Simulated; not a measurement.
# PbTiO3, PBE: a self-consistent calculation at fixed positions

Program: an electronic-structure code (development build), plane waves with its own PAW datasets. The cell is strained, with displaced atoms. It was generated, and needn't be a real material.

## Input

Lengths are in Å, energies in eV and positions fractional. Keys for the starting density, mixing and convergence are left out.

```yaml
crystal:
  lattice:
    - [3.906362, -0.041664, -0.013303]
    - [-0.043862, 4.199632, 0.013933]
    - [-0.012887, 0.012821, 3.779492]
  atoms:
    - { symbol: Pb, position: [0.988697, 0.955255, 0.98176] }
    - { symbol: Ti, position: [0.464655, 0.506599, 0.453023] }
    - { symbol: O, position: [0.519433, 0.505404, 0.977044] }
    - { symbol: O, position: [0.504036, 0.967954, 0.511494] }
    - { symbol: O, position: [0.961366, 0.469077, 0.5395] }
kpoints:
  mp_grid: { grid: [5, 4, 5], shift: [0.0, 0.0, 0.5] }
magnetization:
  spin_polarized: false
scf:
  occupations: { method: fermi_dirac }
  lower_state_search: "off"
hamiltonian:
  pseudopotentials: { kind: paw }
  xc: pbe
basis:
  ecutwfc: 420
```

## Result

- Free energy: -16111.7493 eV per cell, -3222.3499 eV per atom (its zero depends on the PAW datasets)
- Energy extrapolated to zero smearing: -16111.7493 eV per cell
- Valence electrons: 44
- k-points at the start of the run: 51
- Spin: not polarised

Electrons near each atom are the smooth valence density's integral over a sphere (radii in Å: Pb 1.40, Ti 1.40, O 0.95). The spheres may overlap, only waves up to 11 Å⁻¹ are summed, and the values aren't ionic charges.

| Atom | Electrons |
|---|---|
| Pb 1 | 11.81 |
| Ti 2 | 11.95 |
| O 3 | 5.75 |
| O 4 | 5.64 |
| O 5 | 5.68 |

Long-wave Fourier components of the smooth valence density, as the integral over the cell of the density times exp(-iG·r), in electrons:

| h k l | d, Å | Re | Im |
|---|---|---|---|
| 0 1 0 | 4.199 | -4.75 | 3.29 |
| 1 0 0 | 3.906 | -4.27 | 0.76 |
| 0 0 1 | 3.779 | -3.93 | 0.90 |
| 1 -1 0 | 2.890 | 9.41 | 0.74 |
| 1 1 0 | 2.830 | 9.42 | 0.33 |
| 0 1 1 | 2.818 | 8.78 | 3.11 |
| 0 1 -1 | 2.800 | 8.74 | 0.31 |
| 1 0 -1 | 2.725 | 9.71 | -1.48 |
| 1 0 1 | 2.707 | 8.06 | 3.99 |
| 1 -1 -1 | 2.307 | 10.0 | -1.88 |
| 1 -1 1 | 2.285 | 11.1 | -5.09 |
| 1 1 -1 | 2.266 | 9.19 | 3.98 |
| 1 1 1 | 2.265 | 10.3 | 0.80 |
| 0 2 0 | 2.099 | 18.3 | 4.34 |

This state isn't known to be the ground state.
